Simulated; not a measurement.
# Au2F12Ca, a composed functional: a self-consistent calculation at fixed positions

Program: an electronic-structure code (development build), plane waves with its own PAW datasets. The cell is strained, with displaced atoms. It was generated, and needn't be a real material.

## Input

Lengths are in Å, energies in eV and positions fractional. Keys for the starting density, mixing and convergence are left out.

```yaml
crystal:
  lattice:
    - [5.016903, -0.015092, -0.029624]
    - [-0.015092, 4.970514, -0.007351]
    - [-0.049745, -0.012344, 8.323018]
  atoms:
    - { symbol: Au, position: [0.980369, 0.503837, 0.257531] }
    - { symbol: Au, position: [0.501338, 0.993569, 0.740232] }
    - { symbol: F, position: [0.257081, 0.740232, 0.296351] }
    - { symbol: F, position: [0.793161, 0.754611, 0.726494] }
    - { symbol: F, position: [0.714294, 0.227642, 0.234544] }
    - { symbol: F, position: [0.243958, 0.242766, 0.71263] }
    - { symbol: F, position: [0.013841, 0.504795, 0.051328] }
    - { symbol: F, position: [0.516947, 0.031057, 0.948563] }
    - { symbol: F, position: [0.004583, 0.448057, 0.508107] }
    - { symbol: F, position: [0.458955, 0.95894, 0.493279] }
    - { symbol: Ca, position: [0.04604, 0.972589, 0.998027] }
    - { symbol: F, position: [0.272324, 0.2586, 0.286152] }
    - { symbol: F, position: [0.258243, 0.724681, 0.729469] }
    - { symbol: F, position: [0.784784, 0.746027, 0.271518] }
    - { symbol: F, position: [0.763811, 0.25557, 0.71087] }
kpoints:
  mp_grid: { grid: [4, 4, 2], shift: [0.5, 0.5, 0.0] }
magnetization:
  spin_polarized: false
scf:
  occupations: { method: fermi_dirac }
  lower_state_search: "off"
hamiltonian:
  pseudopotentials: { kind: paw }
  xc: { exchange: r2scan, correlation: pbe }
basis:
  ecutwfc: 500
```

## Result

- Free energy: -37843.1580 eV per cell, -2522.8772 eV per atom (its zero depends on the PAW datasets)
- Energy extrapolated to zero smearing: -37843.1580 eV per cell
- Valence electrons: 132
- k-points at the start of the run: 16
- Spin: not polarised

Electrons near each atom are the smooth valence density's integral over a sphere (radii in Å: Au 1.40, F 0.96, Ca 1.40). The spheres may overlap, only waves up to 11 Å⁻¹ are summed, and the values aren't ionic charges.

| Atom | Electrons |
|---|---|
| Au 1 | 20.36 |
| Au 2 | 19.51 |
| F 3 | 6.75 |
| F 4 | 6.73 |
| F 5 | 6.72 |
| F 6 | 6.78 |
| F 7 | 6.94 |
| F 8 | 6.92 |
| F 9 | 6.59 |
| F 10 | 6.60 |
| Ca 11 | 8.18 |
| F 12 | 6.74 |
| F 13 | 6.80 |
| F 14 | 7.22 |
| F 15 | 6.74 |

Long-wave Fourier components of the smooth valence density, as its integral over the cell times exp(-iG·r), in electrons:

| h k l | d, Å | Re | Im |
|---|---|---|---|
| 0 0 1 | 8.323 | -3.07 | 0.20 |
| 1 0 0 | 5.017 | 8.16 | -2.36 |
| 0 1 0 | 4.970 | 6.54 | 0.62 |
| 1 0 -1 | 4.319 | 4.74 | 31.1 |
| 1 0 1 | 4.274 | 7.64 | -25.7 |
| 0 1 -1 | 4.273 | 6.77 | -31.1 |
| 0 1 1 | 4.262 | 6.66 | 31.1 |
| 0 0 2 | 4.161 | -44.6 | -2.83 |
| 1 -1 0 | 3.542 | -43.0 | -3.93 |
| 1 1 0 | 3.520 | -41.2 | 1.09 |
| 1 -1 -1 | 3.266 | 9.59 | -4.65 |
| 1 1 -1 | 3.254 | 5.80 | 5.29 |
| 1 -1 1 | 3.252 | 1.78 | -4.77 |
| 1 1 1 | 3.230 | 9.75 | 6.27 |

This state isn't known to be the ground state.
